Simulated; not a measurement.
# Cl4Pb2Bi2, a composed functional: a self-consistent calculation at fixed positions

Program: an electronic-structure code (development build), plane waves with its own PAW datasets. The cell is a known structure type with other elements put in, then strained and with its atoms displaced. It was generated, and needn't be a real material.

## Input

Lengths are in Å, energies in eV and positions fractional. Keys for the starting density, mixing and convergence are left out.

```yaml
crystal:
  lattice:
    - [3.972333, 4.719982, -0.079827]
    - [3.816691, -4.591354, 0.131241]
    - [-1.935315, 0.097451, -5.659067]
  atoms:
    - { symbol: Cl, position: [0.926431, 0.946845, 0.437798] }
    - { symbol: Cl, position: [0.498925, 0.5618, 0.425808] }
    - { symbol: Cl, position: [0.18764, 0.707301, 0.209112] }
    - { symbol: Cl, position: [0.706464, 0.117008, 0.205215] }
    - { symbol: Pb, position: [0.108731, 0.074394, 0.936417] }
    - { symbol: Pb, position: [0.577375, 0.682779, 0.003553] }
    - { symbol: Bi, position: [0.562571, 0.077666, 0.602669] }
    - { symbol: Bi, position: [0.059043, 0.573742, 0.617091] }
kpoints:
  mp_grid: { grid: [3, 3, 3], shift: [0.5, 0.0, 0.5] }
magnetization:
  spin_polarized: false
scf:
  occupations: { method: fermi_dirac, width: 0.044 }
  lower_state_search: "off"
hamiltonian:
  pseudopotentials: { kind: paw }
  xc: { exchange: r2scan, correlation: pbe }
basis:
  ecutwfc: 500
```

## Result

- Free energy: -52990.2834 eV per cell, -6623.7854 eV per atom (its zero depends on the PAW datasets)
- Energy extrapolated to zero smearing: -52990.2704 eV per cell
- Valence electrons: 86
- k-points at the start of the run: 14
- Spin: not polarised

Electrons near each atom are the smooth valence density's integral over a sphere (radii in Å: Cl 1.28, Pb 1.40, Bi 1.40). The spheres may overlap, only waves up to 11 Å⁻¹ are summed, and the values aren't ionic charges.

| Atom | Electrons |
|---|---|
| Cl 1 | 6.40 |
| Cl 2 | 6.28 |
| Cl 3 | 6.31 |
| Cl 4 | 6.40 |
| Pb 5 | 11.88 |
| Pb 6 | 11.89 |
| Bi 7 | 12.62 |
| Bi 8 | 12.66 |

Long-wave Fourier components of the smooth valence density, as its integral over the cell times exp(-iG·r), in electrons:

| h k l | d, Å | Re | Im |
|---|---|---|---|
| 1 0 0 | 5.900 | -1.03 | 1.10 |
| 0 0 1 | 5.642 | -4.28 | 3.73 |
| 0 1 0 | 5.640 | 8.08 | 10.8 |
| 0 1 -1 | 4.706 | -0.49 | 1.64 |
| 1 0 -1 | 4.666 | -4.48 | -7.76 |
| 1 -1 0 | 4.650 | -3.34 | 6.82 |
| 1 1 -1 | 3.687 | 6.34 | -12.2 |
| 1 1 0 | 3.674 | 3.55 | 5.43 |
| 1 -1 1 | 3.672 | 24.2 | -0.91 |
| 1 0 1 | 3.667 | 2.59 | 0.54 |
| 0 1 1 | 3.523 | 7.54 | 3.00 |
| 1 -1 -1 | 3.510 | 14.4 | 7.70 |
| 2 0 0 | 2.950 | 16.7 | -25.2 |
| 2 0 -1 | 2.912 | -15.5 | -18.2 |

This state isn't known to be the ground state.
